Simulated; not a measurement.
# MnFe3Cr4P4, a composed functional +U: a self-consistent calculation at fixed positions

Program: an electronic-structure code (development build), plane waves with its own PAW datasets. The cell is a crystal's, with a point defect. It was generated, and needn't be a real material.

## Input

Lengths are in Å, energies in eV and positions fractional. Keys for the starting density, mixing and convergence are left out.

```yaml
crystal:
  lattice:
    - [5.758041, -0.086286, 0.045029]
    - [-0.052795, 3.567882, -0.015505]
    - [0.051398, -0.028926, 6.835974]
  atoms:
    - { symbol: Mn, position: [0.152852, 0.23957, 0.556055] }
    - { symbol: Fe, position: [0.341126, 0.736064, 0.07699] }
    - { symbol: Fe, position: [0.645274, 0.231335, 0.943336] }
    - { symbol: Fe, position: [0.849652, 0.75768, 0.445744] }
    - { symbol: Cr, position: [0.010655, 0.247497, 0.17319] }
    - { symbol: Cr, position: [0.485942, 0.746586, 0.680976] }
    - { symbol: Cr, position: [0.528889, 0.26373, 0.329337] }
    - { symbol: Cr, position: [0.98523, 0.741762, 0.820097] }
    - { symbol: P, position: [0.765898, 0.271041, 0.611922] }
    - { symbol: P, position: [0.725032, 0.762705, 0.104389] }
    - { symbol: P, position: [0.273878, 0.238181, 0.879202] }
    - { symbol: P, position: [0.226157, 0.748178, 0.379142] }
kpoints:
  mp_grid: { grid: [3, 5, 3], shift: [0.5, 0.0, 0.5] }
magnetization:
  spin_polarized: false
scf:
  occupations: { method: fermi_dirac, width: 0.015 }
  lower_state_search: "off"
hamiltonian:
  pseudopotentials: { kind: paw }
  xc:
    exchange: { pbe: { weight: 1.0, kappa: 0.478, mu: 0.1022 } }
    correlation: pbe
  hubbard:
    projectors: all-electron-ortho-atomic
    sites:
      - { species: Cr, l: d, u_eff: 2.46 }
      - { species: Fe, l: d, u_eff: 5.65 }
basis:
  ecutwfc: 420
```

## Result

- Free energy: -33408.6499 eV per cell, -2784.0542 eV per atom (its zero depends on the PAW datasets)
- Energy extrapolated to zero smearing: -33408.6440 eV per cell
- Valence electrons: 139
- k-points at the start of the run: 23
- Spin: not polarised

Electrons near each atom are the smooth valence density's integral over a sphere (radii in Å: Mn 1.40, Fe 1.40, Cr 1.40, P 1.39). The spheres may overlap, only waves up to 11 Å⁻¹ are summed, and the values aren't ionic charges.

| Atom | Electrons |
|---|---|
| Mn 1 | 15.46 |
| Fe 2 | 16.62 |
| Fe 3 | 16.74 |
| Fe 4 | 16.69 |
| Cr 5 | 13.54 |
| Cr 6 | 13.57 |
| Cr 7 | 13.57 |
| Cr 8 | 13.56 |
| P 9 | 5.46 |
| P 10 | 5.44 |
| P 11 | 5.30 |
| P 12 | 5.51 |

Eigenvalues of the Hubbard occupation matrices (for one spin):

- Fe 2 3d: 0.50 0.67 0.77 0.78 0.87
- Fe 3 3d: 0.54 0.67 0.77 0.78 0.86
- Fe 4 3d: 0.56 0.67 0.72 0.78 0.87
- Cr 5 3d: 0.41 0.46 0.54 0.59 0.65
- Cr 6 3d: 0.34 0.50 0.54 0.61 0.67
- Cr 7 3d: 0.42 0.47 0.53 0.56 0.68
- Cr 8 3d: 0.44 0.48 0.54 0.58 0.61

Long-wave Fourier components of the smooth valence density, as its integral over the cell times exp(-iG·r), in electrons:

| h k l | d, Å | Re | Im |
|---|---|---|---|
| 0 0 1 | 6.835 | 0.12 | -1.20 |
| 1 0 0 | 5.756 | -0.56 | 1.51 |
| 1 0 1 | 4.436 | -10.5 | -1.23 |
| 1 0 -1 | 4.370 | -8.67 | -1.17 |
| 0 1 0 | 3.567 | 0.28 | 1.19 |
| 0 0 2 | 3.418 | 11.5 | -1.23 |
| 0 1 -1 | 3.173 | 12.2 | -2.15 |
| 0 1 1 | 3.151 | -12.2 | -0.49 |
| 1 -1 0 | 3.073 | -0.85 | -0.03 |
| 1 1 0 | 2.992 | 2.93 | 2.88 |
| 1 0 2 | 2.958 | -21.1 | 2.04 |
| 1 0 -2 | 2.919 | 22.4 | 2.23 |
| 2 0 0 | 2.878 | 14.8 | -0.87 |
| 1 -1 1 | 2.819 | -26.1 | 3.28 |

This state isn't known to be the ground state.
